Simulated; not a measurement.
# Au2Ba2S8B2, a composed functional: a self-consistent calculation at fixed positions

Program: an electronic-structure code (development build), plane waves with its own PAW datasets. The cell is a known structure type with other elements put in, at an estimated volume, with no exact symmetry. It was generated, and needn't be a real material.

## Input

Lengths are in Å, energies in eV and positions fractional. Keys for the starting density, mixing and convergence are left out.

```yaml
crystal:
  lattice:
    - [-0.00833906, 6.0095507, 0.06728652]
    - [7.44450087, -3.01478113, 0.10609863]
    - [1.37143434, -0.08180225, -7.00671273]
  atoms:
    - { symbol: Au, position: [0.4422, 0.910037, 0.245914] }
    - { symbol: Au, position: [0.559478, 0.10041, 0.763626] }
    - { symbol: Ba, position: [0.819124, 0.634314, 0.703732] }
    - { symbol: Ba, position: [0.187815, 0.373862, 0.312244] }
    - { symbol: S, position: [0.33563, 0.679095, 0.550899] }
    - { symbol: S, position: [0.658452, 0.317998, 0.46348] }
    - { symbol: S, position: [0.982624, 0.930638, 0.32611] }
    - { symbol: S, position: [0.023834, 0.074329, 0.678333] }
    - { symbol: S, position: [0.59947, 0.71261, 0.057812] }
    - { symbol: S, position: [0.886554, 0.270896, 0.939672] }
    - { symbol: S, position: [0.406475, 0.283433, 0.938998] }
    - { symbol: S, position: [0.124372, 0.732753, 0.069893] }
    - { symbol: B, position: [0.884123, 0.791633, 0.154162] }
    - { symbol: B, position: [0.104657, 0.190628, 0.858232] }
kpoints:
  mp_grid: { grid: [3, 3, 3], shift: [0.5, 0.5, 0.0] }
magnetization:
  spin_polarized: false
scf:
  occupations: { method: fermi_dirac }
  lower_state_search: "off"
hamiltonian:
  pseudopotentials: { kind: paw }
  xc: { exchange: slater, correlation: pbe }
basis:
  ecutwfc: 420
```

## Result

- Free energy: -44095.0837 eV per cell, -3149.6488 eV per atom (its zero depends on the PAW datasets)
- Energy extrapolated to zero smearing: -44094.9364 eV per cell
- Valence electrons: 112
- k-points at the start of the run: 14
- Spin: not polarised

Electrons near each atom are the smooth valence density's integral over a sphere (radii in Å: Au 1.40, Ba 1.40, S 1.32, B 1.15). The spheres may overlap, only waves up to 11 Å⁻¹ are summed, and the values aren't ionic charges.

| Atom | Electrons |
|---|---|
| Au 1 | 17.64 |
| Au 2 | 17.70 |
| Ba 3 | 7.35 |
| Ba 4 | 7.34 |
| S 5 | 5.09 |
| S 6 | 5.12 |
| S 7 | 5.39 |
| S 8 | 5.49 |
| S 9 | 5.42 |
| S 10 | 5.44 |
| S 11 | 5.39 |
| S 12 | 5.44 |
| B 13 | 3.51 |
| B 14 | 3.58 |

Long-wave Fourier components of the smooth valence density, as its integral over the cell times exp(-iG·r), in electrons:

| h k l | d, Å | Re | Im |
|---|---|---|---|
| 0 1 0 | 7.329 | 20.6 | -0.75 |
| 0 0 1 | 7.030 | 3.94 | 0.42 |
| 0 1 1 | 5.580 | 23.3 | -0.81 |
| 1 0 0 | 5.562 | -17.7 | -0.21 |
| 1 -1 0 | 5.557 | -18.7 | -1.06 |
| 0 1 -1 | 4.683 | -17.0 | 0.34 |
| 1 -1 -1 | 4.556 | -11.2 | -0.92 |
| 1 0 1 | 4.461 | -17.7 | 1.06 |
| 1 0 -1 | 4.270 | 14.5 | 0.79 |
| 1 -1 1 | 4.186 | 10.1 | -0.11 |
| 1 1 0 | 3.793 | -11.5 | 0.71 |
| 1 -2 0 | 3.788 | -16.8 | -1.39 |
| 0 2 0 | 3.664 | -6.49 | -1.15 |
| 1 -2 -1 | 3.564 | -17.0 | -2.08 |

This state isn't known to be the ground state.
